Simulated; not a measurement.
# I2MoNaF6, revPBE: a self-consistent calculation at fixed positions

Program: an electronic-structure code (development build), plane waves with its own PAW datasets. The cell is a known structure type with other elements put in, at an estimated volume. It was generated, and needn't be a real material.

## Input

Lengths are in Å, energies in eV and positions fractional. Keys for the starting density, mixing and convergence are left out.

```yaml
crystal:
  lattice:
    - [0.0, 4.305893, 4.305893]
    - [4.305893, 0.0, 4.305893]
    - [4.305893, 4.305893, 0.0]
  atoms:
    - { symbol: I, position: [0.25, 0.25, 0.25] }
    - { symbol: I, position: [0.75, 0.75, 0.75] }
    - { symbol: Mo, position: [0.0, 0.0, 0.0] }
    - { symbol: Na, position: [0.5, 0.5, 0.5] }
    - { symbol: F, position: [0.765, 0.235, 0.235] }
    - { symbol: F, position: [0.235, 0.765, 0.235] }
    - { symbol: F, position: [0.235, 0.765, 0.765] }
    - { symbol: F, position: [0.765, 0.235, 0.765] }
    - { symbol: F, position: [0.235, 0.235, 0.765] }
    - { symbol: F, position: [0.765, 0.765, 0.235] }
kpoints:
  mp_grid: { grid: [4, 4, 4], shift: [0.0, 0.0, 0.0] }
magnetization:
  spin_polarized: false
scf:
  occupations: { method: fermi_dirac, width: 0.0767 }
  lower_state_search: "off"
hamiltonian:
  pseudopotentials: { kind: paw }
  xc: revpbe
basis:
  ecutwfc: 420
```

## Result

- Free energy: -26346.1177 eV per cell, -2634.6118 eV per atom (its zero depends on the PAW datasets)
- Energy extrapolated to zero smearing: -26345.9801 eV per cell
- Valence electrons: 99
- k-points at the start of the run: 8
- Spin: not polarised

Electrons near each atom are the smooth valence density's integral over a sphere (radii in Å: I 1.40, Mo 1.40, Na 1.40, F 0.96). The spheres may overlap, only waves up to 11 Å⁻¹ are summed, and the values aren't ionic charges.

| Atom | Electrons |
|---|---|
| I 1 | 14.96 |
| I 2 | 14.96 |
| Mo 3 | 12.61 |
| Na 4 | 8.36 |
| F 5 | 6.66 |
| F 6 | 6.66 |
| F 7 | 6.66 |
| F 8 | 6.66 |
| F 9 | 6.66 |
| F 10 | 6.66 |

Long-wave Fourier components of the smooth valence density, as its integral over the cell times exp(-iG·r), in electrons:

| h k l | d, Å | Re | Im |
|---|---|---|---|
| 0 0 1 | 4.972 | 6.44 | 0.00 |
| 0 1 0 | 4.972 | 6.44 | 0.00 |
| 1 0 0 | 4.972 | 6.44 | 0.00 |
| 1 1 1 | 4.972 | 6.44 | 0.00 |
| 0 1 1 | 4.306 | 4.17 | 0.00 |
| 1 0 1 | 4.306 | 4.17 | 0.00 |
| 1 1 0 | 4.306 | 4.17 | 0.00 |
| 0 1 -1 | 3.045 | 24.1 | 0.00 |
| 1 0 -1 | 3.045 | 24.1 | 0.00 |
| 1 1 2 | 3.045 | 24.1 | 0.00 |
| 1 2 1 | 3.045 | 24.1 | 0.00 |
| 1 -1 0 | 3.045 | 24.1 | 0.00 |
| 2 1 1 | 3.045 | 24.1 | 0.00 |
| 0 1 2 | 2.597 | -0.75 | 0.00 |

This state isn't known to be the ground state.
